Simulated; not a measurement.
# CrS, r2SCAN0: a self-consistent calculation at fixed positions

Program: an electronic-structure code (development build), plane waves with its own PAW datasets. The cell is a known structure type with other elements put in, at an estimated volume. It was generated, and needn't be a real material.

## Input

Lengths are in Å, energies in eV and positions fractional. Keys for the starting density, mixing and convergence are left out.

```yaml
crystal:
  lattice:
    - [3.437604, 0.0, 0.0]
    - [0.0, 3.437604, 0.0]
    - [0.0, 0.0, 5.958514]
  atoms:
    - { symbol: Cr, position: [0.0, 0.0, 0.0], spin: 3.0 }
    - { symbol: S, position: [0.5, 0.5, 0.5] }
kpoints:
  mp_grid: { grid: [5, 5, 3], shift: [0, 0, 0] }
magnetization:
  spin_polarized: true
scf:
  occupations: { method: gaussian, width: 0.0181 }
hamiltonian:
  pseudopotentials: { kind: paw }
  xc: r2scan0
basis:
  ecutwfc: 500
```

## Result

- Free energy: -4283.6342 eV per cell, -2141.8171 eV per atom (its zero depends on the PAW datasets)
- Energy extrapolated to zero smearing: -4283.6342 eV per cell
- Valence electrons: 20
- k-points at the start of the run: 12
- Spin: collinear
- Total spin moment of the cell: about 4.0 μB

Electrons near each atom are the smooth valence density's integral over a sphere (radii in Å: Cr 1.40, S 1.32). The spheres may overlap, only waves up to 11 Å⁻¹ are summed, and the values aren't ionic charges. The spin moments are the program's own, from other spheres that don't overlap.

| Atom | Electrons | Spin moment, μB |
|---|---|---|
| Cr 1 | 12.66 | 4.82 |
| S 2 | 4.83 | -1.20 |

Long-wave Fourier components of the smooth valence density, as the integral over the cell of the density times exp(-iG·r), in electrons:

| h k l | d, Å | Re | Im |
|---|---|---|---|
| 0 0 1 | 5.958 | 7.31 | 0.00 |
| 0 1 0 | 3.438 | 7.03 | 0.00 |
| 1 0 0 | 3.438 | 7.03 | 0.00 |
| 0 0 2 | 2.979 | 11.8 | 0.00 |
| 0 1 1 | 2.978 | 12.0 | 0.00 |
| 0 1 -1 | 2.978 | 11.9 | 0.00 |
| 1 0 1 | 2.978 | 11.9 | 0.00 |
| 1 0 -1 | 2.978 | 11.9 | 0.00 |
| 1 1 0 | 2.431 | 9.85 | 0.00 |
| 1 -1 0 | 2.431 | 9.85 | 0.00 |
| 0 1 2 | 2.251 | 6.65 | 0.00 |
| 0 1 -2 | 2.251 | 6.66 | 0.00 |
| 1 0 2 | 2.251 | 6.66 | 0.00 |
| 1 0 -2 | 2.251 | 6.66 | 0.00 |

This state isn't known to be the ground state. A hybrid can settle in a wrong state on a partly filled d or f shell, so these values are doubtful.
